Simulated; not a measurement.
# B12K4H12, r2SCAN: a self-consistent calculation at fixed positions

Program: an electronic-structure code (development build), plane waves with its own PAW datasets. The cell is strained, with displaced atoms. It was generated, and needn't be a real material.

## Input

Lengths are in Å, energies in eV and positions fractional. Keys for the starting density, mixing and convergence are left out.

```yaml
crystal:
  lattice:
    - [-4.489569, 0.013118, 4.456082]
    - [4.499757, -0.006421, 4.466271]
    - [-0.019539, 8.930957, 0.006698]
  atoms:
    - { symbol: B, position: [0.36282, 0.638111, 0.496743] }
    - { symbol: B, position: [0.870433, 0.134844, 0.000123] }
    - { symbol: B, position: [0.998297, 0.001982, 0.139832] }
    - { symbol: B, position: [0.49455, 0.495328, 0.636021] }
    - { symbol: B, position: [0.137225, 0.858883, 0.998572] }
    - { symbol: B, position: [0.639857, 0.361698, 0.4992] }
    - { symbol: B, position: [0.999821, 0.004352, 0.862218] }
    - { symbol: B, position: [0.501645, 0.50256, 0.358982] }
    - { symbol: B, position: [0.138922, 0.137944, 0.999909] }
    - { symbol: B, position: [0.641145, 0.640691, 0.503127] }
    - { symbol: B, position: [0.3661, 0.373743, 0.493121] }
    - { symbol: B, position: [0.860574, 0.862406, 0.998885] }
    - { symbol: K, position: [0.996998, 0.493709, 0.251137] }
    - { symbol: K, position: [0.498112, 0.999092, 0.753205] }
    - { symbol: K, position: [0.0063, 0.493978, 0.75039] }
    - { symbol: K, position: [0.500432, 0.002865, 0.251758] }
    - { symbol: H, position: [0.245333, 0.761174, 0.498951] }
    - { symbol: H, position: [0.739256, 0.260288, 0.004468] }
    - { symbol: H, position: [0.0047, 0.999307, 0.257283] }
    - { symbol: H, position: [0.495814, 0.503001, 0.758346] }
    - { symbol: H, position: [0.262985, 0.740227, 0.99922] }
    - { symbol: H, position: [0.75855, 0.234688, 0.498894] }
    - { symbol: H, position: [0.998149, 0.003459, 0.739238] }
    - { symbol: H, position: [0.503189, 0.493271, 0.240036] }
    - { symbol: H, position: [0.25841, 0.260554, 0.9965] }
    - { symbol: H, position: [0.758887, 0.758408, 0.504165] }
    - { symbol: H, position: [0.240708, 0.240906, 0.498781] }
    - { symbol: H, position: [0.750114, 0.748304, 0.999983] }
kpoints:
  mp_grid: { grid: [3, 3, 2], shift: [0.5, 0.5, 0.0] }
magnetization:
  spin_polarized: false
scf:
  occupations: { method: fermi_dirac }
  lower_state_search: "off"
hamiltonian:
  pseudopotentials: { kind: paw }
  xc: r2scan
basis:
  ecutwfc: 500
```

## Result

- Free energy: -8246.9289 eV per cell, -294.5332 eV per atom (its zero depends on the PAW datasets)
- Energy extrapolated to zero smearing: -8246.9289 eV per cell
- Valence electrons: 84
- k-points at the start of the run: 10
- Spin: not polarised

Electrons near each atom are the smooth valence density's integral over a sphere (radii in Å: B 1.15, K 1.40, H 0.66). The spheres may overlap, only waves up to 11 Å⁻¹ are summed, and the values aren't ionic charges.

| Atom | Electrons |
|---|---|
| B 1 | 3.74 |
| B 2 | 3.75 |
| B 3 | 3.71 |
| B 4 | 3.71 |
| B 5 | 3.61 |
| B 6 | 3.63 |
| B 7 | 3.72 |
| B 8 | 3.73 |
| B 9 | 3.73 |
| B 10 | 3.66 |
| B 11 | 3.80 |
| B 12 | 3.79 |
| K 13 | 7.81 |
| K 14 | 7.81 |
| K 15 | 7.81 |
| K 16 | 7.81 |
| H 17 | 0.88 |
| H 18 | 0.82 |
| H 19 | 0.91 |
| H 20 | 0.87 |
| H 21 | 0.87 |
| H 22 | 0.86 |
| H 23 | 0.87 |
| H 24 | 0.90 |
| H 25 | 0.88 |
| H 26 | 0.91 |
| H 27 | 0.82 |
| H 28 | 0.96 |

Long-wave Fourier components of the smooth valence density, as its integral over the cell times exp(-iG·r), in electrons:

| h k l | d, Å | Re | Im |
|---|---|---|---|
| 0 0 1 | 8.931 | 0.04 | -0.17 |
| 0 1 0 | 6.340 | -0.01 | -0.63 |
| 1 0 0 | 6.325 | 0.08 | -0.25 |
| 0 1 -1 | 5.175 | 18.2 | -0.25 |
| 1 0 1 | 5.172 | 18.3 | 0.02 |
| 0 1 1 | 5.165 | 17.7 | 0.01 |
| 1 0 -1 | 5.152 | 17.3 | -0.23 |
| 1 -1 0 | 4.495 | -6.75 | 0.82 |
| 0 0 2 | 4.465 | -6.97 | 0.74 |
| 1 1 0 | 4.461 | -6.83 | -0.28 |
| 1 -1 1 | 4.022 | -0.41 | -0.05 |
| 1 -1 -1 | 4.008 | 0.61 | -0.04 |
| 1 1 1 | 3.993 | -0.31 | -0.19 |
| 1 1 -1 | 3.989 | -0.03 | 0.16 |

This state isn't known to be the ground state.
